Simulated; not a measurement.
# Rb2H4, PBE: a self-consistent calculation at fixed positions

Program: an electronic-structure code (development build), plane waves with its own PAW datasets. The cell is a known structure type with other elements put in, then strained and with its atoms displaced. It was generated, and needn't be a real material.

## Input

Lengths are in Å, energies in eV and positions fractional. Keys for the starting density, mixing and convergence are left out.

```yaml
crystal:
  lattice:
    - [5.344599, 0.157428, -0.020301]
    - [0.157428, 5.639266, -0.048]
    - [-0.013442, -0.031782, 3.942511]
  atoms:
    - { symbol: Rb, position: [0.999257, 0.02979, 0.011988] }
    - { symbol: Rb, position: [0.518896, 0.526315, 0.513908] }
    - { symbol: H, position: [0.290998, 0.30133, 0.92117] }
    - { symbol: H, position: [0.187545, 0.787879, 0.549803] }
    - { symbol: H, position: [0.698112, 0.686985, 0.98128] }
    - { symbol: H, position: [0.808548, 0.209579, 0.477325] }
kpoints:
  mp_grid: { grid: [4, 3, 5], shift: [0.5, 0.5, 0.0] }
magnetization:
  spin_polarized: false
scf:
  occupations: { method: fermi_dirac, width: 0.0588 }
  lower_state_search: "off"
hamiltonian:
  pseudopotentials: { kind: paw }
  xc: pbe
basis:
  ecutwfc: 420
```

## Result

- Free energy: -6592.6775 eV per cell, -1098.7796 eV per atom (its zero depends on the PAW datasets)
- Energy extrapolated to zero smearing: -6592.6447 eV per cell
- Valence electrons: 22
- k-points at the start of the run: 30
- Spin: not polarised

Electrons near each atom are the smooth valence density's integral over a sphere (radii in Å: Rb 1.40, H 0.66). The spheres may overlap, only waves up to 11 Å⁻¹ are summed, and the values aren't ionic charges.

| Atom | Electrons |
|---|---|
| Rb 1 | 7.52 |
| Rb 2 | 7.54 |
| H 3 | 0.57 |
| H 4 | 0.57 |
| H 5 | 0.58 |
| H 6 | 0.58 |

Long-wave Fourier components of the smooth valence density, as its integral over the cell times exp(-iG·r), in electrons:

| h k l | d, Å | Re | Im |
|---|---|---|---|
| 0 1 0 | 5.632 | -0.26 | -0.16 |
| 1 0 0 | 5.338 | 0.23 | 0.83 |
| 1 1 0 | 3.990 | 11.2 | -2.62 |
| 0 0 1 | 3.942 | -0.03 | 0.73 |
| 1 -1 0 | 3.768 | 10.9 | 1.24 |
| 0 1 -1 | 3.254 | 8.33 | -0.64 |
| 0 1 1 | 3.205 | 7.80 | -2.29 |
| 1 0 -1 | 3.181 | 7.35 | 0.31 |
| 1 0 1 | 3.161 | 8.44 | -1.24 |
| 1 1 -1 | 2.828 | -2.21 | 0.46 |
| 0 2 0 | 2.816 | 4.92 | -2.73 |
| 1 1 1 | 2.781 | -2.44 | 0.06 |
| 1 -1 1 | 2.732 | 2.52 | 0.84 |
| 1 -1 -1 | 2.715 | 2.09 | 0.18 |

This state isn't known to be the ground state.
